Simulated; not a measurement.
# Sn6O12, a composed functional: a self-consistent calculation at fixed positions

Program: an electronic-structure code (development build), plane waves with its own PAW datasets. The cell is a slab in vacuum. It was generated, and needn't be a real material.

## Input

Lengths are in Å, energies in eV and positions fractional. Keys for the starting density, mixing and convergence are left out.

```yaml
crystal:
  lattice:
    - [3.075578, 0.0, 0.0]
    - [-0.023778, -4.594222, 0.0]
    - [0.0, 0.0, 29.64972962]
  atoms:
    - { symbol: Sn, position: [0.951185, 0.053203, 0.32662971] }
    - { symbol: Sn, position: [0.004483, 0.074529, 0.48072631] }
    - { symbol: Sn, position: [0.976189, 0.035137, 0.63069054] }
    - { symbol: Sn, position: [0.464716, 0.521073, 0.4036556] }
    - { symbol: Sn, position: [0.535504, 0.470654, 0.56080063] }
    - { symbol: Sn, position: [0.382703, 0.610067, 0.71331948] }
    - { symbol: O, position: [0.01013, 0.704501, 0.37697246] }
    - { symbol: O, position: [0.984733, 0.706599, 0.52739317] }
    - { symbol: O, position: [0.965325, 0.769499, 0.68752688] }
    - { symbol: O, position: [0.505565, 0.830864, 0.29395095] }
    - { symbol: O, position: [0.544532, 0.857951, 0.45098311] }
    - { symbol: O, position: [0.49976, 0.908468, 0.60713136] }
    - { symbol: O, position: [0.04646, 0.319027, 0.28668052] }
    - { symbol: O, position: [0.968402, 0.298603, 0.43725395] }
    - { symbol: O, position: [2.5e-05, 0.34808, 0.59753705] }
    - { symbol: O, position: [0.568342, 0.181971, 0.36486586] }
    - { symbol: O, position: [0.534977, 0.16527, 0.51769346] }
    - { symbol: O, position: [0.52431, 0.258968, 0.67147052] }
kpoints:
  mp_grid: { grid: [6, 4, 1], shift: [0.5, 0.5, 0.0] }
magnetization:
  spin_polarized: false
scf:
  occupations: { method: fermi_dirac, width: 0.065 }
  lower_state_search: "off"
hamiltonian:
  pseudopotentials: { kind: paw }
  xc: { exchange: b88, correlation: pbe }
efield:
  axis: 3
  dipole_correction: true
  amplitude: 0.139
basis:
  ecutwfc: 420
```

## Result

- Free energy: -43067.4612 eV per cell, -2392.6367 eV per atom (its zero depends on the PAW datasets)
- Energy extrapolated to zero smearing: -43067.4121 eV per cell
- Valence electrons: 156
- k-points at the start of the run: 12
- Spin: not polarised

Electrons near each atom are the smooth valence density's integral over a sphere (radii in Å: Sn 1.40, O 0.95). The spheres may overlap, only waves up to 11 Å⁻¹ are summed, and the values aren't ionic charges.

| Atom | Electrons |
|---|---|
| Sn 1 | 13.83 |
| Sn 2 | 14.03 |
| Sn 3 | 14.15 |
| Sn 4 | 13.18 |
| Sn 5 | 13.05 |
| Sn 6 | 13.25 |
| O 7 | 5.89 |
| O 8 | 5.71 |
| O 9 | 6.04 |
| O 10 | 5.49 |
| O 11 | 5.83 |
| O 12 | 6.05 |
| O 13 | 5.56 |
| O 14 | 6.06 |
| O 15 | 6.06 |
| O 16 | 5.98 |
| O 17 | 5.98 |
| O 18 | 5.72 |

Long-wave Fourier components of the smooth valence density, as its integral over the cell times exp(-iG·r), in electrons:

| h k l | d, Å | Re | Im |
|---|---|---|---|
| 0 0 1 | 29.650 | -106 | 2.21 |
| 0 0 2 | 14.825 | 12.1 | -0.51 |
| 0 0 3 | 9.883 | 32.8 | -1.93 |
| 0 0 4 | 7.412 | -12.4 | 0.90 |
| 0 0 5 | 5.930 | -13.9 | 1.23 |
| 0 0 6 | 4.942 | 6.01 | -0.16 |
| 0 1 0 | 4.594 | 6.49 | -6.04 |
| 0 1 1 | 4.540 | -13.4 | 0.07 |
| 0 1 -1 | 4.540 | 2.15 | 16.5 |
| 0 1 2 | 4.388 | 2.39 | -8.21 |
| 0 1 -2 | 4.388 | -0.22 | -10.7 |
| 0 0 7 | 4.236 | 12.4 | -2.75 |
| 0 1 3 | 4.166 | 15.7 | 13.6 |
| 0 1 -3 | 4.166 | -4.96 | -7.52 |

This state isn't known to be the ground state.
